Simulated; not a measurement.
# Ag2Cr4Te7S, PBE: a self-consistent calculation at fixed positions

Program: an electronic-structure code (development build), plane waves with its own PAW datasets. The cell is a crystal's, with a point defect. It was generated, and needn't be a real material.

## Input

Lengths are in Å, energies in eV and positions fractional. Keys for the starting density, mixing and convergence are left out.

```yaml
crystal:
  lattice:
    - [-0.298219, 5.790033, 5.87417]
    - [5.749628, 0.073153, 5.502798]
    - [5.888333, 5.557367, -0.065552]
  atoms:
    - { symbol: Ag, position: [0.069354, 0.139565, 0.151088] }
    - { symbol: Ag, position: [0.874747, 0.876981, 0.871652] }
    - { symbol: Cr, position: [0.523174, 0.519306, 0.46326] }
    - { symbol: Cr, position: [0.984074, 0.48887, 0.549887] }
    - { symbol: Cr, position: [0.437064, 0.54241, 0.026009] }
    - { symbol: Cr, position: [0.466907, 0.044815, 0.448953] }
    - { symbol: Te, position: [0.274734, 0.237565, 0.258201] }
    - { symbol: Te, position: [0.339318, 0.707513, 0.738571] }
    - { symbol: Te, position: [0.257533, 0.258476, 0.69574] }
    - { symbol: Te, position: [0.714707, 0.32797, 0.747287] }
    - { symbol: S, position: [0.707873, 0.29518, 0.260857] }
    - { symbol: Te, position: [0.729762, 0.74115, 0.753927] }
    - { symbol: Te, position: [0.225537, 0.746202, 0.274018] }
    - { symbol: Te, position: [0.750223, 0.719974, 0.267627] }
kpoints:
  mp_grid: { grid: [3, 3, 3], shift: [0.0, 0.5, 0.0] }
magnetization:
  spin_polarized: false
scf:
  occupations: { method: fermi_dirac }
  lower_state_search: "off"
hamiltonian:
  pseudopotentials: { kind: paw }
  xc: pbe
basis:
  ecutwfc: 420
```

## Result

- Free energy: -78448.4059 eV per cell, -5603.4576 eV per atom (its zero depends on the PAW datasets)
- Energy extrapolated to zero smearing: -78448.0055 eV per cell
- Valence electrons: 212
- k-points at the start of the run: 14
- Spin: not polarised

Electrons near each atom are the smooth valence density's integral over a sphere (radii in Å: Ag 1.40, Cr 1.40, Te 1.40, S 1.32). The spheres may overlap, only waves up to 11 Å⁻¹ are summed, and the values aren't ionic charges.

| Atom | Electrons |
|---|---|
| Ag 1 | 18.07 |
| Ag 2 | 18.05 |
| Cr 3 | 13.22 |
| Cr 4 | 13.27 |
| Cr 5 | 13.36 |
| Cr 6 | 13.44 |
| Te 7 | 14.38 |
| Te 8 | 14.25 |
| Te 9 | 14.14 |
| Te 10 | 14.14 |
| S 11 | 5.14 |
| Te 12 | 14.08 |
| Te 13 | 14.16 |
| Te 14 | 14.16 |

Long-wave Fourier components of the smooth valence density, as its integral over the cell times exp(-iG·r), in electrons:

| h k l | d, Å | Re | Im |
|---|---|---|---|
| 1 0 0 | 7.008 | -10.7 | -6.58 |
| 0 0 1 | 6.634 | -12.3 | 1.76 |
| 1 1 1 | 6.557 | 14.3 | 8.63 |
| 0 1 0 | 6.434 | -16.9 | 9.34 |
| 0 1 1 | 5.954 | 3.93 | -3.06 |
| 1 1 0 | 5.704 | -5.25 | -10.0 |
| 1 0 1 | 5.630 | -8.67 | 2.47 |
| 1 0 -1 | 4.279 | 40.8 | 6.88 |
| 1 -1 0 | 4.142 | 42.2 | 0.99 |
| 2 1 1 | 4.116 | -38.8 | -30.5 |
| 1 1 2 | 4.042 | -21.1 | 11.4 |
| 1 2 1 | 3.975 | -23.9 | -7.72 |
| 0 1 -1 | 3.906 | 24.6 | 16.6 |
| 1 -1 -1 | 3.679 | 36.8 | 22.0 |

This state isn't known to be the ground state.
